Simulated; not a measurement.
# InSb, PBE: a self-consistent calculation at fixed positions

Program: an electronic-structure code (development build), plane waves with its own PAW datasets. The cell is a known structure type with other elements put in, at an estimated volume. It was generated, and needn't be a real material.

## Input

Lengths are in Å, energies in eV and positions fractional. Keys for the starting density, mixing and convergence are left out.

```yaml
crystal:
  lattice:
    - [0.0, 3.135306, 3.135306]
    - [3.135306, 0.0, 3.135306]
    - [3.135306, 3.135306, 0.0]
  atoms:
    - { symbol: In, position: [0.0, 0.0, 0.0] }
    - { symbol: Sb, position: [0.25, 0.25, 0.25] }
kpoints:
  mp_grid: { grid: [5, 5, 5], shift: [0.0, 0.0, 0.0] }
magnetization:
  spin_polarized: false
scf:
  occupations: { method: cold, width: 0.0458 }
  lower_state_search: "off"
hamiltonian:
  pseudopotentials: { kind: paw }
  xc: pbe
basis:
  ecutwfc: 420
```

## Result

- Free energy: -12082.2457 eV per cell, -6041.1229 eV per atom (its zero depends on the PAW datasets)
- Energy extrapolated to zero smearing: -12082.2457 eV per cell
- Valence electrons: 28
- k-points at the start of the run: 10
- Spin: not polarised

Electrons near each atom are the smooth valence density's integral over a sphere (radii in Å: In 1.40, Sb 1.40). The spheres may overlap, only waves up to 11 Å⁻¹ are summed, and the values aren't ionic charges.

| Atom | Electrons |
|---|---|
| In 1 | 11.64 |
| Sb 2 | 13.32 |

Long-wave Fourier components of the smooth valence density, as its integral over the cell times exp(-iG·r), in electrons:

| h k l | d, Å | Re | Im |
|---|---|---|---|
| 0 0 1 | 3.620 | 8.74 | -10.3 |
| 0 1 0 | 3.620 | 8.74 | -10.3 |
| 1 0 0 | 3.620 | 8.74 | -10.3 |
| 1 1 1 | 3.620 | 8.74 | 10.3 |
| 0 1 1 | 3.135 | -1.39 | 0.00 |
| 1 0 1 | 3.135 | -1.39 | 0.00 |
| 1 1 0 | 3.135 | -1.39 | 0.00 |
| 1 2 1 | 2.217 | 12.0 | 0.00 |
| 2 1 1 | 2.217 | 12.0 | 0.00 |
| 0 1 -1 | 2.217 | 12.0 | 0.00 |
| 1 0 -1 | 2.217 | 12.0 | 0.00 |
| 1 1 2 | 2.217 | 12.0 | 0.00 |
| 1 -1 0 | 2.217 | 12.0 | 0.00 |
| 0 1 2 | 1.891 | 4.30 | 5.39 |

This state isn't known to be the ground state.
